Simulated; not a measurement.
# Si4Pr2, PBE: a self-consistent calculation at fixed positions

Program: an electronic-structure code (development build), plane waves with its own PAW datasets. The cell is a crystal's, with a point defect. It was generated, and needn't be a real material.

## Input

Lengths are in Å, energies in eV and positions fractional. Keys for the starting density, mixing and convergence are left out.

```yaml
crystal:
  lattice:
    - [0.0792, 4.24267, 0.020839]
    - [4.290817, 0.0792, -0.03794]
    - [2.247525, 2.126596, -7.18898]
  atoms:
    - { symbol: Si, position: [0.428735, 0.421602, 0.16003] }
    - { symbol: Si, position: [0.17586, 0.657549, 0.674452] }
    - { symbol: Pr, position: [0.343411, 0.842467, 0.326351] }
    - { symbol: Si, position: [0.594665, 0.584048, 0.84366] }
    - { symbol: Pr, position: [0.014325, 0.987108, 0.996942] }
    - { symbol: Si, position: [0.743034, 0.241273, 0.49828] }
kpoints:
  mp_grid: { grid: [5, 5, 3], shift: [0.0, 0.5, 0.0] }
magnetization:
  spin_polarized: false
scf:
  occupations: { method: fermi_dirac }
  lower_state_search: "off"
hamiltonian:
  pseudopotentials: { kind: paw }
  xc: pbe
basis:
  ecutwfc: 420
```

## Result

- Free energy: -16409.6793 eV per cell, -2734.9465 eV per atom (its zero depends on the PAW datasets)
- Energy extrapolated to zero smearing: -16409.3335 eV per cell
- Valence electrons: 42
- k-points at the start of the run: 38
- Spin: not polarised

Electrons near each atom are the smooth valence density's integral over a sphere (radii in Å: Si 1.40, Pr 1.40). The spheres may overlap, only waves up to 11 Å⁻¹ are summed, and the values aren't ionic charges.

| Atom | Electrons |
|---|---|
| Si 1 | 3.82 |
| Si 2 | 3.40 |
| Pr 3 | 10.93 |
| Si 4 | 3.43 |
| Pr 5 | 10.49 |
| Si 6 | 2.80 |

Long-wave Fourier components of the smooth valence density, as its integral over the cell times exp(-iG·r), in electrons:

| h k l | d, Å | Re | Im |
|---|---|---|---|
| 0 0 1 | 7.179 | 4.69 | -6.82 |
| 0 1 1 | 4.129 | 7.07 | -5.89 |
| 0 1 0 | 4.089 | 7.71 | 7.09 |
| 1 0 0 | 4.078 | 0.68 | -7.04 |
| 1 0 1 | 4.056 | 1.65 | 6.48 |
| 0 0 2 | 3.590 | 2.31 | 4.69 |
| 0 1 2 | 3.222 | 1.10 | -0.61 |
| 1 0 -1 | 3.190 | 10.7 | -2.55 |
| 0 1 -1 | 3.166 | 1.05 | 2.22 |
| 1 0 2 | 3.158 | 10.4 | 1.27 |
| 1 1 1 | 3.073 | 0.08 | 0.21 |
| 1 -1 0 | 2.961 | -0.05 | -0.88 |
| 1 1 2 | 2.830 | 10.0 | 3.60 |
| 1 1 0 | 2.820 | 9.23 | -3.91 |

This state isn't known to be the ground state.
